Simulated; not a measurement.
# Ba2O2, PBE: a self-consistent calculation at fixed positions

Program: an electronic-structure code (development build), plane waves with its own PAW datasets. The cell is a slab in vacuum. It was generated, and needn't be a real material.

## Input

Lengths are in Å, energies in eV and positions fractional. Keys for the starting density, mixing and convergence are left out.

```yaml
crystal:
  lattice:
    - [3.901686, 0.0, 0.0]
    - [-0.193711, 5.30881, 0.0]
    - [0.0, 0.0, 18.60175057]
  atoms:
    - { symbol: Ba, position: [0.175328, 0.228447, 0.44824037] }
    - { symbol: Ba, position: [0.726579, 0.786494, 0.55175963] }
    - { symbol: O, position: [0.29798, 0.787397, 0.45534499] }
    - { symbol: O, position: [0.757445, 0.286281, 0.55089632] }
kpoints:
  mp_grid: { grid: [5, 4, 1], shift: [0.0, 0.0, 0.0] }
magnetization:
  spin_polarized: false
scf:
  occupations: { method: fermi_dirac }
hamiltonian:
  pseudopotentials: { kind: paw }
  xc: pbe
basis:
  ecutwfc: 420
efield:
  axis: 3
  dipole_correction: true
```

## Result

- Free energy: -13037.1457 eV per cell, -3259.2864 eV per atom (its zero depends on the PAW datasets)
- Energy extrapolated to zero smearing: -13037.1455 eV per cell
- Valence electrons: 32
- k-points at the start of the run: 11
- Spin: not polarised

Electrons near each atom are the smooth valence density's integral over a sphere (radii in Å: Ba 1.40, O 0.95). The spheres may overlap, only waves up to 11 Å⁻¹ are summed, and the values aren't ionic charges.

| Atom | Electrons |
|---|---|
| Ba 1 | 7.45 |
| Ba 2 | 7.44 |
| O 3 | 5.57 |
| O 4 | 5.53 |

Long-wave Fourier components of the smooth valence density, as its integral over the cell times exp(-iG·r), in electrons:

| h k l | d, Å | Re | Im |
|---|---|---|---|
| 0 0 1 | 18.602 | -29.8 | 0.24 |
| 0 0 2 | 9.301 | 23.9 | -0.41 |
| 0 0 3 | 6.201 | -15.8 | 0.43 |
| 0 1 0 | 5.309 | 2.43 | -0.16 |
| 0 1 1 | 5.105 | -2.82 | -0.54 |
| 0 1 -1 | 5.105 | -1.71 | 0.69 |
| 0 0 4 | 4.650 | 7.30 | -0.31 |
| 0 1 2 | 4.611 | 2.55 | 1.29 |
| 0 1 -2 | 4.611 | 1.09 | -1.01 |
| 0 1 3 | 4.033 | -1.52 | -1.97 |
| 0 1 -3 | 4.033 | -0.92 | 1.11 |
| 1 0 0 | 3.899 | 0.23 | 0.74 |
| 1 0 1 | 3.816 | -6.29 | -1.05 |
| 1 0 -1 | 3.816 | 5.94 | -0.21 |

This state isn't known to be the ground state.
